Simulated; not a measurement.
# BaF7B2, r2SCAN: a self-consistent calculation at fixed positions

Program: an electronic-structure code (development build), plane waves with its own PAW datasets. The cell is a crystal's, with a point defect. It was generated, and needn't be a real material.

## Input

Lengths are in Å, energies in eV and positions fractional. Keys for the starting density, mixing and convergence are left out.

```yaml
crystal:
  lattice:
    - [-0.000477, 5.237313, 0.044835]
    - [6.139251, -2.619252, -0.103975]
    - [1.797252, -0.039701, -4.35963]
  atoms:
    - { symbol: Ba, position: [0.021224, 0.995704, 0.039866] }
    - { symbol: F, position: [0.61465, 0.2073, 0.096941] }
    - { symbol: F, position: [0.410683, 0.829186, 0.91512] }
    - { symbol: F, position: [0.747554, 0.518344, 0.17356] }
    - { symbol: F, position: [0.249965, 0.467012, 0.846464] }
    - { symbol: F, position: [0.391791, 0.236278, 0.443447] }
    - { symbol: F, position: [0.160181, 0.755076, 0.538565] }
    - { symbol: F, position: [0.838669, 0.215635, 0.508453] }
    - { symbol: B, position: [0.633414, 0.322656, 0.288209] }
    - { symbol: B, position: [0.304251, 0.688043, 0.688377] }
kpoints:
  mp_grid: { grid: [4, 3, 4], shift: [0.0, 0.0, 0.0] }
magnetization:
  spin_polarized: false
scf:
  occupations: { method: fermi_dirac }
  lower_state_search: "off"
hamiltonian:
  pseudopotentials: { kind: paw }
  xc: r2scan
basis:
  ecutwfc: 500
```

## Result

- Free energy: -11951.7413 eV per cell, -1195.1741 eV per atom (its zero depends on the PAW datasets)
- Energy extrapolated to zero smearing: -11951.6981 eV per cell
- Valence electrons: 65
- k-points at the start of the run: 26
- Spin: not polarised

Electrons near each atom are the smooth valence density's integral over a sphere (radii in Å: Ba 1.40, F 0.96, B 1.15). The spheres may overlap, only waves up to 11 Å⁻¹ are summed, and the values aren't ionic charges.

| Atom | Electrons |
|---|---|
| Ba 1 | 7.28 |
| F 2 | 6.91 |
| F 3 | 6.74 |
| F 4 | 7.11 |
| F 5 | 6.92 |
| F 6 | 6.97 |
| F 7 | 7.06 |
| F 8 | 6.76 |
| B 9 | 8.24 |
| B 10 | 6.71 |

Long-wave Fourier components of the smooth valence density, as its integral over the cell times exp(-iG·r), in electrons:

| h k l | d, Å | Re | Im |
|---|---|---|---|
| 0 1 0 | 5.644 | -0.67 | -7.36 |
| 1 0 0 | 4.763 | -4.60 | -4.20 |
| 1 -1 0 | 4.738 | -11.2 | -6.00 |
| 0 1 1 | 4.367 | -9.46 | 4.97 |
| 0 0 1 | 4.335 | 2.98 | -2.57 |
| 1 -1 -1 | 3.533 | 19.7 | 6.69 |
| 1 0 1 | 3.476 | 10.1 | 4.62 |
| 1 1 0 | 3.066 | 13.0 | 4.11 |
| 1 -2 0 | 3.046 | 0.84 | 4.51 |
| 1 -2 -1 | 2.999 | 2.83 | 0.69 |
| 1 0 -1 | 2.990 | -19.6 | 0.73 |
| 1 1 1 | 2.975 | -4.69 | -4.82 |
| 0 2 1 | 2.956 | 12.3 | 5.35 |
| 1 -1 1 | 2.944 | -12.9 | -0.04 |

This state isn't known to be the ground state.
